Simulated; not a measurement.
# CrFe, PBE with spin-orbit coupling: a self-consistent calculation at fixed positions

Program: an electronic-structure code (development build), plane waves with its own PAW datasets. The cell is a known structure type with other elements put in, at an estimated volume, with no exact symmetry. It was generated, and needn't be a real material.

## Input

Lengths are in Å, energies in eV and positions fractional. Keys for the starting density, mixing and convergence are left out.

```yaml
crystal:
  lattice:
    - [2.59296575, 0.10023058, 0.12015746]
    - [-0.02792652, 2.73090721, -0.02738566]
    - [-0.0788607, -0.0828281, 3.68978747]
  atoms:
    - { symbol: Cr, position: [0.99482738, 0.985558381, 0.009060571], spin: 2.27, spin_axis: [0.0, 0.0, 1.0] }
    - { symbol: Fe, position: [0.483897996, 0.506322829, 0.509217971], spin: 3.03, spin_axis: [0.86603, 0.0, -0.5] }
kpoints:
  mp_grid: { grid: [7, 7, 5], shift: [0.0, 0.0, 0.5] }
magnetization:
  noncollinear: true
  spin_orbit: true
scf:
  occupations: { method: fermi_dirac }
hamiltonian:
  pseudopotentials: { kind: paw_fr }
  xc: pbe
basis:
  ecutwfc: 420
```

## Result

The moments were held by a constraint that the input above leaves out: spin_locking {"lock_directions": true}.

- Free energy: -7857.9011 eV per cell, -3928.9505 eV per atom (its zero depends on the PAW datasets)
- Energy extrapolated to zero smearing: -7857.8482 eV per cell
- Valence electrons: 30
- k-points at the start of the run: 245
- Spin: spinor wavefunctions
- Total spin moment of the cell: about (1.4, 0.0, -0.2) μB

Electrons near each atom are the smooth valence density's integral over a sphere (radii in Å: Cr 1.40, Fe 1.40). The spheres may overlap, only waves up to 11 Å⁻¹ are summed, and the values aren't ionic charges. The spin moments are the program's own, under a smooth weight round each atom that overlaps its neighbours', so an atom can show some of a neighbour's spin and they needn't add up to the total.

| Atom | Electrons | Spin moment (x, y, z), μB |
|---|---|---|
| Cr 1 | 13.49 | 0.00, 0.00, 0.55 |
| Fe 2 | 15.78 | 1.36, 0.00, -0.78 |

Long-wave Fourier components of the smooth valence density, as its integral over the cell times exp(-iG·r), in electrons:

| h k l | d, Å | Re | Im |
|---|---|---|---|
| 0 0 1 | 3.688 | -2.09 | 0.13 |
| 0 1 0 | 2.729 | -2.07 | 1.23 |
| 1 0 0 | 2.596 | -1.97 | -0.78 |
| 0 1 -1 | 2.229 | 16.5 | 1.24 |
| 0 1 1 | 2.160 | 16.0 | -0.63 |
| 1 0 1 | 2.148 | 15.9 | 0.21 |
| 1 0 -1 | 2.098 | 15.4 | 1.99 |
| 1 1 0 | 1.908 | 14.1 | 1.25 |
| 1 -1 0 | 1.854 | 13.6 | 0.74 |
| 0 0 2 | 1.844 | 13.5 | -1.56 |
| 1 1 -1 | 1.698 | -1.66 | 0.13 |
| 1 1 1 | 1.692 | -1.63 | 0.33 |
| 1 -1 1 | 1.684 | -1.62 | -1.18 |
| 1 -1 -1 | 1.631 | -1.44 | -1.31 |
